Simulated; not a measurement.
# AgCa, a composed functional: a self-consistent calculation at fixed positions

Program: an electronic-structure code (development build), plane waves with its own PAW datasets. The cell is a known structure type with other elements put in, then strained and with its atoms displaced. It was generated, and needn't be a real material.

## Input

Lengths are in Å, energies in eV and positions fractional. Keys for the starting density, mixing and convergence are left out.

```yaml
crystal:
  lattice:
    - [3.750385, -0.005276, 0.040397]
    - [-0.005276, 3.563975, -0.058993]
    - [0.040397, -0.058993, 3.649636]
  atoms:
    - { symbol: Ag, position: [0.002681, 0.049404, 0.990338] }
    - { symbol: Ca, position: [0.481011, 0.525514, 0.573606] }
kpoints:
  mp_grid: { grid: [5, 5, 5], shift: [0.5, 0.0, 0.0] }
magnetization:
  spin_polarized: false
scf:
  occupations: { method: fermi_dirac }
  lower_state_search: "off"
hamiltonian:
  pseudopotentials: { kind: paw }
  xc: { exchange: { slater: 0.62, b88: 0.38 }, correlation: lyp }
basis:
  ecutwfc: 420
```

## Result

- Free energy: -9259.0086 eV per cell, -4629.5043 eV per atom (its zero depends on the PAW datasets)
- Energy extrapolated to zero smearing: -9258.9827 eV per cell
- Valence electrons: 29
- k-points at the start of the run: 63
- Spin: not polarised

Electrons near each atom are the smooth valence density's integral over a sphere (radii in Å: Ag 1.40, Ca 1.40). The spheres may overlap, only waves up to 11 Å⁻¹ are summed, and the values aren't ionic charges.

| Atom | Electrons |
|---|---|
| Ag 1 | 18.07 |
| Ca 2 | 8.48 |

Long-wave Fourier components of the smooth valence density, as the integral over the cell of the density times exp(-iG·r), in electrons:

| h k l | d, Å | Re | Im |
|---|---|---|---|
| 1 0 0 | 3.750 | 7.95 | -1.04 |
| 0 0 1 | 3.647 | 8.48 | 3.78 |
| 0 1 0 | 3.562 | 7.16 | -3.30 |
| 1 0 1 | 2.643 | 16.0 | -1.18 |
| 0 1 -1 | 2.591 | 15.1 | -2.60 |
| 1 0 -1 | 2.587 | 15.2 | 1.81 |
| 1 -1 0 | 2.586 | 15.3 | 4.56 |
| 1 1 0 | 2.580 | 15.4 | -3.77 |
| 0 1 1 | 2.508 | 14.3 | -5.43 |
| 1 -1 1 | 2.149 | 4.58 | 3.88 |
| 1 1 -1 | 2.115 | 4.66 | -4.97 |
| 1 1 1 | 2.098 | 5.11 | -0.46 |
| 1 -1 -1 | 2.072 | 5.63 | -0.57 |
| 2 0 0 | 1.875 | 10.7 | 0.50 |

This state isn't known to be the ground state.
